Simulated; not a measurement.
# Sn2W2O8, a composed functional: a self-consistent calculation at fixed positions

Program: an electronic-structure code (development build), plane waves with its own PAW datasets. The cell is a known structure type with other elements put in, at an estimated volume. It was generated, and needn't be a real material.

## Input

Lengths are in Å, energies in eV and positions fractional. Keys for the starting density, mixing and convergence are left out.

```yaml
crystal:
  lattice:
    - [4.763007, 2.996246, 0.0]
    - [4.763007, -2.996246, 0.0]
    - [0.190594, 0.0, -4.766022]
  atoms:
    - { symbol: Sn, position: [0.259, 0.259, 0.5142] }
    - { symbol: Sn, position: [0.741, 0.741, 0.4858] }
    - { symbol: W, position: [0.7716, 0.2284, 0.0] }
    - { symbol: W, position: [0.2284, 0.7716, 0.0] }
    - { symbol: O, position: [0.3953, 0.9055, 0.6988] }
    - { symbol: O, position: [0.0945, 0.6047, 0.3012] }
    - { symbol: O, position: [0.6047, 0.0945, 0.3012] }
    - { symbol: O, position: [0.9055, 0.3953, 0.6988] }
    - { symbol: O, position: [0.1141, 0.1141, 0.2209] }
    - { symbol: O, position: [0.8859, 0.8859, 0.7791] }
    - { symbol: O, position: [0.4023, 0.4023, 0.8025] }
    - { symbol: O, position: [0.5977, 0.5977, 0.1975] }
kpoints:
  mp_grid: { grid: [4, 4, 4], shift: [0.0, 0.0, 0.5] }
magnetization:
  spin_polarized: false
scf:
  occupations: { method: fermi_dirac }
  lower_state_search: "off"
hamiltonian:
  pseudopotentials: { kind: paw }
  xc:
    exchange: { pbe: { weight: 1.0, kappa: 0.547, mu: 0.1352 } }
    correlation: pbe
basis:
  ecutwfc: 420
```

## Result

- Free energy: -36885.6315 eV per cell, -3073.8026 eV per atom (its zero depends on the PAW datasets)
- Energy extrapolated to zero smearing: -36885.5738 eV per cell
- Valence electrons: 104
- k-points at the start of the run: 20
- Spin: not polarised

Electrons near each atom are the smooth valence density's integral over a sphere (radii in Å: Sn 1.40, W 1.40, O 0.95). The spheres may overlap, only waves up to 11 Å⁻¹ are summed, and the values aren't ionic charges.

| Atom | Electrons |
|---|---|
| Sn 1 | 13.21 |
| Sn 2 | 13.21 |
| W 3 | 12.79 |
| W 4 | 12.79 |
| O 5 | 5.83 |
| O 6 | 5.83 |
| O 7 | 5.83 |
| O 8 | 5.83 |
| O 9 | 5.76 |
| O 10 | 5.76 |
| O 11 | 5.75 |
| O 12 | 5.75 |

Long-wave Fourier components of the smooth valence density, as its integral over the cell times exp(-iG·r), in electrons:

| h k l | d, Å | Re | Im |
|---|---|---|---|
| 0 1 0 | 5.071 | 1.45 | 0.00 |
| 1 0 0 | 5.071 | 1.45 | 0.00 |
| 0 0 1 | 4.766 | -1.96 | 0.00 |
| 1 1 0 | 4.759 | -2.22 | 0.00 |
| 0 1 1 | 3.510 | 3.12 | 0.00 |
| 1 0 1 | 3.510 | 3.12 | 0.00 |
| 1 1 1 | 3.437 | 36.4 | 0.00 |
| 0 1 -1 | 3.437 | 0.87 | 0.00 |
| 1 0 -1 | 3.437 | 0.87 | 0.00 |
| 1 1 -1 | 3.302 | 36.9 | 0.00 |
| 1 -1 0 | 2.996 | 2.45 | 0.00 |
| 1 2 0 | 2.804 | 1.57 | 0.00 |
| 2 1 0 | 2.804 | 1.57 | 0.00 |
| 1 -1 1 | 2.537 | -16.0 | 0.00 |

This state isn't known to be the ground state.
